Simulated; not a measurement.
# NiCr2S4, r2SCAN: a self-consistent calculation at fixed positions

Program: an electronic-structure code (development build), plane waves with its own PAW datasets. The cell is a slab in vacuum. It was generated, and needn't be a real material.

## Input

Lengths are in Å, energies in eV and positions fractional. Keys for the starting density, mixing and convergence are left out.

```yaml
crystal:
  lattice:
    - [3.370174, 0.0, 0.0]
    - [0.01418, 5.85542, 0.0]
    - [0.0, 0.0, 21.11934162]
  atoms:
    - { symbol: Ni, position: [0.521836, 0.446904, 0.40247467] }
    - { symbol: Cr, position: [0.549301, 0.463937, 0.53199545] }
    - { symbol: Cr, position: [0.058703, 0.949519, 0.51978318] }
    - { symbol: S, position: [0.088775, 0.297846, 0.46432016] }
    - { symbol: S, position: [0.590043, 0.101562, 0.59752533] }
    - { symbol: S, position: [0.582077, 0.749318, 0.4589423] }
    - { symbol: S, position: [0.050616, 0.626415, 0.59397897] }
kpoints:
  mp_grid: { grid: [5, 3, 1], shift: [0.5, 0.5, 0.0] }
magnetization:
  spin_polarized: false
scf:
  occupations: { method: fermi_dirac }
  lower_state_search: "off"
hamiltonian:
  pseudopotentials: { kind: paw }
  xc: r2scan
efield:
  axis: 3
  dipole_correction: true
  amplitude: 0.077
basis:
  ecutwfc: 500
```

## Result

- Free energy: -16234.2289 eV per cell, -2319.1756 eV per atom (its zero depends on the PAW datasets)
- Energy extrapolated to zero smearing: -16234.0752 eV per cell
- Valence electrons: 70
- k-points at the start of the run: 8
- Spin: not polarised

Electrons near each atom are the smooth valence density's integral over a sphere (radii in Å: Ni 1.38, Cr 1.40, S 1.32). The spheres may overlap, only waves up to 11 Å⁻¹ are summed, and the values aren't ionic charges.

| Atom | Electrons |
|---|---|
| Ni 1 | 17.67 |
| Cr 2 | 13.60 |
| Cr 3 | 13.34 |
| S 4 | 5.59 |
| S 5 | 5.16 |
| S 6 | 5.56 |
| S 7 | 5.31 |

Long-wave Fourier components of the smooth valence density, as the integral over the cell of the density times exp(-iG·r), in electrons:

| h k l | d, Å | Re | Im |
|---|---|---|---|
| 0 0 1 | 21.119 | -63.1 | -1.90 |
| 0 0 2 | 10.560 | 45.3 | 2.65 |
| 0 0 3 | 7.040 | -23.3 | -1.30 |
| 0 1 0 | 5.855 | -16.8 | -3.49 |
| 0 1 1 | 5.643 | 10.8 | 11.2 |
| 0 1 -1 | 5.643 | 16.9 | -6.00 |
| 0 0 4 | 5.280 | 4.78 | -2.53 |
| 0 1 2 | 5.121 | -1.23 | -13.9 |
| 0 1 -2 | 5.121 | -11.0 | 13.3 |
| 0 1 3 | 4.502 | -8.34 | 10.6 |
| 0 1 -3 | 4.502 | 1.34 | -15.5 |
| 0 0 5 | 4.224 | 5.40 | 8.31 |
| 0 1 4 | 3.921 | 14.6 | -2.81 |
| 0 1 -4 | 3.921 | 8.44 | 11.9 |

This state isn't known to be the ground state. Spin polarisation was switched off, and a magnetic state may lie much lower.
